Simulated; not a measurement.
# LaBAl2Ru2, r2SCAN: a self-consistent calculation at fixed positions

Program: an electronic-structure code (development build), plane waves with its own PAW datasets. The cell is a slab in vacuum. It was generated, and needn't be a real material.

## Input

Lengths are in Å, energies in eV and positions fractional. Keys for the starting density, mixing and convergence are left out.

```yaml
crystal:
  lattice:
    - [6.991329, 0.0, 0.0]
    - [-0.090284, 4.226467, 0.0]
    - [0.0, 0.0, 19.60153581]
  atoms:
    - { symbol: La, position: [0.642933, 0.006743, 0.47869488] }
    - { symbol: B, position: [0.318458, 0.002701, 0.56636051] }
    - { symbol: Al, position: [0.30494, 0.49861, 0.43363949] }
    - { symbol: Al, position: [0.979544, 0.506973, 0.51958372] }
    - { symbol: Ru, position: [0.136658, 0.002791, 0.47434243], spin: 0.18 }
    - { symbol: Ru, position: [0.315916, 0.491588, 0.56398003], spin: -0.18 }
kpoints:
  mp_grid: { grid: [3, 4, 1], shift: [0.5, 0.5, 0.0] }
magnetization:
  spin_polarized: true
scf:
  occupations: { method: fermi_dirac, width: 0.0216 }
  lower_state_search: "off"
hamiltonian:
  pseudopotentials: { kind: paw }
  xc: r2scan
efield:
  axis: 3
  dipole_correction: true
  amplitude: 0.248
basis:
  ecutwfc: 500
```

## Result

- Free energy: -19279.7551 eV per cell, -3213.2925 eV per atom (its zero depends on the PAW datasets)
- Valence electrons: 52
- Spin: collinear, with every site's spin moment under 0.01 μB

Electrons near each atom are the smooth valence density's integral over a sphere (radii in Å: La 1.40, B 1.15, Al 1.40, Ru 1.40). The spheres may overlap, only waves up to 11 Å⁻¹ are summed, and the values aren't ionic charges.

| Atom | Electrons |
|---|---|
| La 1 | 8.12 |
| B 2 | 2.73 |
| Al 3 | 2.12 |
| Al 4 | 2.16 |
| Ru 5 | 15.19 |
| Ru 6 | 15.22 |

Long-wave Fourier components of the smooth valence density, as its integral over the cell times exp(-iG·r), in electrons:

| h k l | d, Å | Re | Im |
|---|---|---|---|
| 0 0 1 | 19.602 | -48.9 | 2.57 |
| 0 0 2 | 9.801 | 40.5 | -4.30 |
| 1 0 0 | 6.990 | -1.45 | -21.7 |
| 1 0 1 | 6.584 | 5.13 | 17.0 |
| 1 0 -1 | 6.584 | -3.40 | 22.9 |
| 0 0 3 | 6.534 | -29.2 | 4.52 |
| 1 0 2 | 5.691 | -6.83 | -9.87 |
| 1 0 -2 | 5.691 | 8.18 | -20.6 |
| 0 0 4 | 4.900 | 17.5 | -2.96 |
| 1 0 3 | 4.773 | 6.36 | 1.93 |
| 1 0 -3 | 4.773 | -11.6 | 15.8 |
| 0 1 0 | 4.226 | 5.56 | -1.13 |
| 0 1 1 | 4.131 | -5.97 | -5.14 |
| 0 1 -1 | 4.131 | -6.36 | 7.25 |

This state isn't known to be the ground state.
